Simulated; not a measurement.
# O8Cu4Sr4, PBE +U: a self-consistent calculation at fixed positions

Program: an electronic-structure code (development build), plane waves with its own PAW datasets. The cell matches entry 1525982 of the Crystallography Open Database, at 0.974 times its volume per atom.

## Input

Lengths are in Å, energies in eV and positions fractional. Keys for the starting density, mixing and convergence are left out.

```yaml
crystal:
  lattice:
    - [1.77048075, 8.08859891, 0.0]
    - [1.77048075, -8.08859891, 0.0]
    - [0.0, 0.0, -7.70050081]
  atoms:
    - { symbol: O, position: [0.942, 0.058, 0.375], spin: 0.0 }
    - { symbol: O, position: [0.942, 0.058, 0.875], spin: 0.0 }
    - { symbol: O, position: [0.058, 0.942, 0.125], spin: 0.0 }
    - { symbol: O, position: [0.058, 0.942, 0.625], spin: 0.0 }
    - { symbol: O, position: [0.181, 0.819, 0.375], spin: 0.0 }
    - { symbol: O, position: [0.181, 0.819, 0.875], spin: 0.0 }
    - { symbol: O, position: [0.819, 0.181, 0.125], spin: 0.0 }
    - { symbol: O, position: [0.819, 0.181, 0.625], spin: 0.0 }
    - { symbol: Cu, position: [0.062, 0.938, 0.375], spin: 1.0 }
    - { symbol: Cu, position: [0.062, 0.938, 0.875], spin: -1.0 }
    - { symbol: Cu, position: [0.938, 0.062, 0.125], spin: 1.0 }
    - { symbol: Cu, position: [0.938, 0.062, 0.625], spin: -1.0 }
    - { symbol: Sr, position: [0.32, 0.68, 0.375], spin: 0.0 }
    - { symbol: Sr, position: [0.32, 0.68, 0.875], spin: 0.0 }
    - { symbol: Sr, position: [0.68, 0.32, 0.125], spin: 0.0 }
    - { symbol: Sr, position: [0.68, 0.32, 0.625], spin: 0.0 }
kpoints:
  mp_grid: { grid: [5, 5, 3], shift: [0.5, 0.5, 0.5] }
magnetization:
  spin_polarized: true
scf:
  occupations: { method: fermi_dirac }
hamiltonian:
  pseudopotentials: { kind: paw }
  xc: pbe
  hubbard:
    projectors: atomic
    sites: [{ species: Cu, l: d, u: 3.57, j: 0.59 }]
basis:
  ecutwfc: 420
```

## Result

- Free energy: -45221.4545 eV per cell, -2826.3409 eV per atom (its zero depends on the PAW datasets)
- Energy extrapolated to zero smearing: -45221.4478 eV per cell
- Valence electrons: 164
- k-points at the start of the run: 24
- Spin: collinear
- Total spin moment of the cell: about 0.0 μB

Electrons near each atom are the smooth valence density's integral over a sphere (radii in Å: O 0.95, Cu 1.40, Sr 1.40). The spheres may overlap, only waves up to 11 Å⁻¹ are summed, and the values aren't ionic charges. The spin moments are the program's own, from other spheres that don't overlap.

| Atom | Electrons | Spin moment, μB |
|---|---|---|
| O 1 | 5.65 | 0.07 |
| O 2 | 5.65 | -0.07 |
| O 3 | 5.65 | 0.07 |
| O 4 | 5.65 | -0.07 |
| O 5 | 5.69 | 0.06 |
| O 6 | 5.69 | -0.06 |
| O 7 | 5.69 | 0.06 |
| O 8 | 5.69 | -0.06 |
| Cu 9 | 19.23 | 0.40 |
| Cu 10 | 19.23 | -0.40 |
| Cu 11 | 19.23 | 0.40 |
| Cu 12 | 19.23 | -0.40 |
| Sr 13 | 8.25 | 0.00 |
| Sr 14 | 8.25 | 0.00 |
| Sr 15 | 8.25 | 0.00 |
| Sr 16 | 8.25 | 0.00 |

Long-wave Fourier components of the smooth valence density, as its integral over the cell times exp(-iG·r), in electrons:

| h k l | d, Å | Re | Im |
|---|---|---|---|
| 1 -1 0 | 8.089 | 31.7 | 0.00 |
| 2 -2 0 | 4.044 | -4.96 | 0.00 |
| 1 -1 2 | 3.477 | 28.2 | 0.00 |
| 1 -1 -2 | 3.477 | -28.2 | 0.00 |
| 0 1 0 | 3.459 | 73.7 | 0.00 |
| 1 0 0 | 3.459 | 73.7 | 0.00 |
| 1 -2 0 | 2.960 | 30.9 | 0.00 |
| 2 -1 0 | 2.960 | 30.9 | 0.00 |
| 2 -2 2 | 2.789 | 38.5 | 0.00 |
| 2 -2 -2 | 2.789 | -38.5 | 0.00 |
| 3 -3 0 | 2.696 | -19.1 | 0.00 |
| 0 1 2 | 2.573 | -43.3 | 0.00 |
| 0 1 -2 | 2.573 | 43.3 | 0.00 |
| 1 0 2 | 2.573 | 43.3 | 0.00 |

This state isn't known to be the ground state.
